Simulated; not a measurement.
# Si2GaCu2, PBE: a self-consistent calculation at fixed positions

Program: an electronic-structure code (development build), plane waves with its own PAW datasets. The cell is a known structure type with other elements put in, then strained and with its atoms displaced. It was generated, and needn't be a real material.

## Input

Lengths are in Å, energies in eV and positions fractional. Keys for the starting density, mixing and convergence are left out.

```yaml
crystal:
  lattice:
    - [0.037494, 3.891195, 0.050145]
    - [3.928344, 0.037494, -0.060302]
    - [2.058194, 1.901748, -4.788741]
  atoms:
    - { symbol: Si, position: [0.387483, 0.384725, 0.236297] }
    - { symbol: Si, position: [0.612779, 0.605259, 0.786006] }
    - { symbol: Ga, position: [0.016837, 0.990858, 0.996525] }
    - { symbol: Cu, position: [0.756389, 0.241209, 0.503769] }
    - { symbol: Cu, position: [0.25457, 0.740668, 0.522678] }
kpoints:
  mp_grid: { grid: [5, 5, 4], shift: [0.5, 0.0, 0.5] }
magnetization:
  spin_polarized: false
scf:
  occupations: { method: fermi_dirac }
  lower_state_search: "off"
hamiltonian:
  pseudopotentials: { kind: paw }
  xc: pbe
basis:
  ecutwfc: 420
```

## Result

- Free energy: -18304.0657 eV per cell, -3660.8131 eV per atom (its zero depends on the PAW datasets)
- Energy extrapolated to zero smearing: -18304.0304 eV per cell
- Valence electrons: 59
- k-points at the start of the run: 50
- Spin: not polarised

Electrons near each atom are the smooth valence density's integral over a sphere (radii in Å: Si 1.40, Ga 1.40, Cu 1.40). The spheres may overlap, only waves up to 11 Å⁻¹ are summed, and the values aren't ionic charges.

| Atom | Electrons |
|---|---|
| Si 1 | 3.70 |
| Si 2 | 3.72 |
| Ga 3 | 11.80 |
| Cu 4 | 18.90 |
| Cu 5 | 18.90 |

Long-wave Fourier components of the smooth valence density, as its integral over the cell times exp(-iG·r), in electrons:

| h k l | d, Å | Re | Im |
|---|---|---|---|
| 0 0 1 | 4.781 | -21.9 | 2.98 |
| 0 1 1 | 3.673 | 5.54 | 0.94 |
| 1 0 0 | 3.637 | 7.49 | -1.05 |
| 0 1 0 | 3.592 | 7.27 | 0.49 |
| 1 0 1 | 3.570 | 9.03 | -0.85 |
| 1 1 1 | 2.791 | -17.6 | 1.40 |
| 1 -1 0 | 2.736 | -17.6 | 1.10 |
| 0 1 2 | 2.514 | 11.7 | 0.42 |
| 1 0 -1 | 2.498 | 6.83 | -1.07 |
| 0 1 -1 | 2.437 | 9.96 | 0.55 |
| 1 0 2 | 2.434 | 5.48 | 0.04 |
| 1 -1 -1 | 2.417 | 33.8 | -1.67 |
| 1 1 2 | 2.414 | 33.5 | -3.74 |
| 1 1 0 | 2.407 | 33.9 | 0.20 |

This state isn't known to be the ground state.
